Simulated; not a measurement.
# CsCdN3O6, r2SCAN: a self-consistent calculation at fixed positions

Program: an electronic-structure code (development build), plane waves with its own PAW datasets. The cell is a slab in vacuum. It was generated, and needn't be a real material.

## Input

Lengths are in Å, energies in eV and positions fractional. Keys for the starting density, mixing and convergence are left out.

```yaml
crystal:
  lattice:
    - [5.484391, 0.0, 0.0]
    - [0.033202, -5.508128, 0.0]
    - [0.0, 0.0, 17.731015]
  atoms:
    - { symbol: Cs, position: [0.999044, 0.010363, 0.195502] }
    - { symbol: Cd, position: [0.490856, 0.514781, 0.036953] }
    - { symbol: "N", position: [0.523904, 0.496404, 0.196863] }
    - { symbol: "N", position: [0.504023, 0.999556, 0.039448] }
    - { symbol: "N", position: [0.020831, 0.505102, 0.038682] }
    - { symbol: O, position: [0.484977, 0.258681, 0.202493] }
    - { symbol: O, position: [0.521504, 0.766553, 0.204853] }
    - { symbol: O, position: [0.252199, 0.008414, 0.034819] }
    - { symbol: O, position: [0.768431, 0.0273, 0.043304] }
    - { symbol: O, position: [0.983154, 0.550299, 0.272429] }
    - { symbol: O, position: [0.010233, 0.507054, 0.126361] }
kpoints:
  mp_grid: { grid: [4, 3, 1], shift: [0.5, 0.0, 0.0] }
magnetization:
  spin_polarized: false
scf:
  occupations: { method: fermi_dirac }
  lower_state_search: "off"
hamiltonian:
  pseudopotentials: { kind: paw }
  xc: r2scan
basis:
  ecutwfc: 500
```

## Result

- Free energy: -18492.4754 eV per cell, -1681.1341 eV per atom (its zero depends on the PAW datasets)
- Energy extrapolated to zero smearing: -18492.1915 eV per cell
- Valence electrons: 80
- k-points at the start of the run: 6
- Spin: not polarised

Electrons near each atom are the smooth valence density's integral over a sphere (radii in Å: Cs 1.40, Cd 1.40, N 1.02, O 0.95). The spheres may overlap, only waves up to 11 Å⁻¹ are summed, and the values aren't ionic charges.

| Atom | Electrons |
|---|---|
| Cs 1 | 6.70 |
| Cd 2 | 18.40 |
| N 3 | 4.99 |
| N 4 | 5.01 |
| N 5 | 4.39 |
| O 6 | 5.65 |
| O 7 | 5.43 |
| O 8 | 5.56 |
| O 9 | 5.46 |
| O 10 | 5.23 |
| O 11 | 5.42 |

Long-wave Fourier components of the smooth valence density, as its integral over the cell times exp(-iG·r), in electrons:

| h k l | d, Å | Re | Im |
|---|---|---|---|
| 0 0 1 | 17.731 | 51.4 | -44.2 |
| 0 0 2 | 8.866 | 10.3 | -36.6 |
| 0 0 3 | 5.910 | 8.89 | -10.6 |
| 0 1 0 | 5.508 | -15.2 | 2.13 |
| 1 0 0 | 5.484 | -14.2 | -0.31 |
| 0 1 1 | 5.260 | -7.05 | 8.76 |
| 0 1 -1 | 5.260 | -10.3 | -8.25 |
| 1 0 1 | 5.239 | -14.1 | 1.35 |
| 1 0 -1 | 5.239 | -16.4 | -4.39 |
| 0 1 2 | 4.679 | -2.48 | 4.37 |
| 0 1 -2 | 4.679 | -1.58 | -6.10 |
| 1 0 2 | 4.664 | -12.0 | 5.28 |
| 1 0 -2 | 4.664 | -11.8 | -10.8 |
| 0 0 4 | 4.433 | 25.1 | -12.4 |

This state isn't known to be the ground state.
